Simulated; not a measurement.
# Ti2Ca3Si2, r2SCAN +U with spin-orbit coupling: a self-consistent calculation at fixed positions

Program: an electronic-structure code (development build), plane waves with its own PAW datasets. The cell is a known structure type with other elements put in, at an estimated volume. It was generated, and needn't be a real material.

## Input

Lengths are in Å, energies in eV and positions fractional. Keys for the starting density, mixing and convergence are left out.

```yaml
crystal:
  lattice:
    - [0.0, 0.0, 4.596589]
    - [4.017997, 0.0, 0.0]
    - [2.008999, 9.161033, -2.298294]
  atoms:
    - { symbol: Ti, position: [0.4323, 0.0677, 0.8646], spin: 1, spin_axis: [0.20805, 0.94872, -0.23801] }
    - { symbol: Ti, position: [0.5677, 0.9323, 0.1354], spin: 1, spin_axis: [0.20805, 0.94872, -0.23801] }
    - { symbol: Ca, position: [0.1858, 0.8142, 0.3716] }
    - { symbol: Ca, position: [0.8142, 0.1858, 0.6284] }
    - { symbol: Ca, position: [0.0, 0.5, 0.0] }
    - { symbol: Si, position: [0.3563, 0.6437, 0.7126] }
    - { symbol: Si, position: [0.6437, 0.3563, 0.2874] }
kpoints:
  mp_grid: { grid: [4, 5, 2], shift: [0.5, 0.0, 0.5] }
magnetization:
  noncollinear: true
  spin_orbit: true
scf:
  occupations: { method: fermi_dirac }
hamiltonian:
  pseudopotentials: { kind: paw_fr }
  xc: r2scan
  hubbard:
    projectors: all-electron-ortho-atomic
    sites: [{ species: Ti, l: d, u_eff: 1.13 }]
basis:
  ecutwfc: 500
```

## Result

- Free energy: -11746.9179 eV per cell, -1678.1311 eV per atom (its zero depends on the PAW datasets)
- Energy extrapolated to zero smearing: -11746.8841 eV per cell
- Valence electrons: 62
- k-points at the start of the run: 20
- Spin: spinor wavefunctions
- Total spin moment of the cell: about (0.7, 3.1, -0.8) μB

Electrons near each atom are the smooth valence density's integral over a sphere (radii in Å: Ti 1.40, Ca 1.40, Si 1.40). The spheres may overlap, only waves up to 11 Å⁻¹ are summed, and the values aren't ionic charges. The spin moments are the program's own, under a smooth weight round each atom that overlaps its neighbours', so an atom can show some of a neighbour's spin and they needn't add up to the total.

| Atom | Electrons | Spin moment (x, y, z), μB |
|---|---|---|
| Ti 1 | 11.01 | 0.24, 1.11, -0.28 |
| Ti 2 | 11.01 | 0.24, 1.11, -0.28 |
| Ca 3 | 8.42 | 0.00, 0.01, 0.00 |
| Ca 4 | 8.42 | 0.00, 0.01, 0.00 |
| Ca 5 | 8.43 | 0.01, 0.03, -0.01 |
| Si 6 | 3.46 | 0.00, -0.01, 0.00 |
| Si 7 | 3.46 | 0.00, -0.01, 0.00 |

Eigenvalues of the Hubbard occupation matrices (spin and orbital together):

- Ti 1 3d: 0.07 0.09 0.10 0.14 0.15 0.34 0.42 0.47 0.50 0.77
- Ti 2 3d: 0.07 0.09 0.10 0.14 0.15 0.34 0.42 0.47 0.50 0.77

Long-wave Fourier components of the smooth valence density, as its integral over the cell times exp(-iG·r), in electrons:

| h k l | d, Å | Re | Im |
|---|---|---|---|
| 0 0 1 | 9.161 | 9.72 | 0.00 |
| 0 0 2 | 4.580 | -0.12 | 0.00 |
| 1 0 0 | 4.458 | -6.93 | 0.00 |
| 1 0 -1 | 4.458 | -6.93 | 0.00 |
| 0 1 1 | 3.925 | 12.0 | 0.00 |
| 0 1 0 | 3.925 | 12.0 | 0.00 |
| 1 0 1 | 3.673 | -7.10 | 0.00 |
| 1 0 -2 | 3.673 | -7.10 | 0.00 |
| 0 1 2 | 3.357 | -10.1 | 0.00 |
| 0 1 -1 | 3.357 | -10.1 | 0.00 |
| 0 0 3 | 3.054 | 3.69 | 0.00 |
| 1 -1 -1 | 3.025 | -6.66 | 0.00 |
| 1 1 0 | 3.025 | -6.66 | 0.00 |
| 1 1 1 | 2.873 | -22.5 | 0.00 |

This state isn't known to be the ground state.
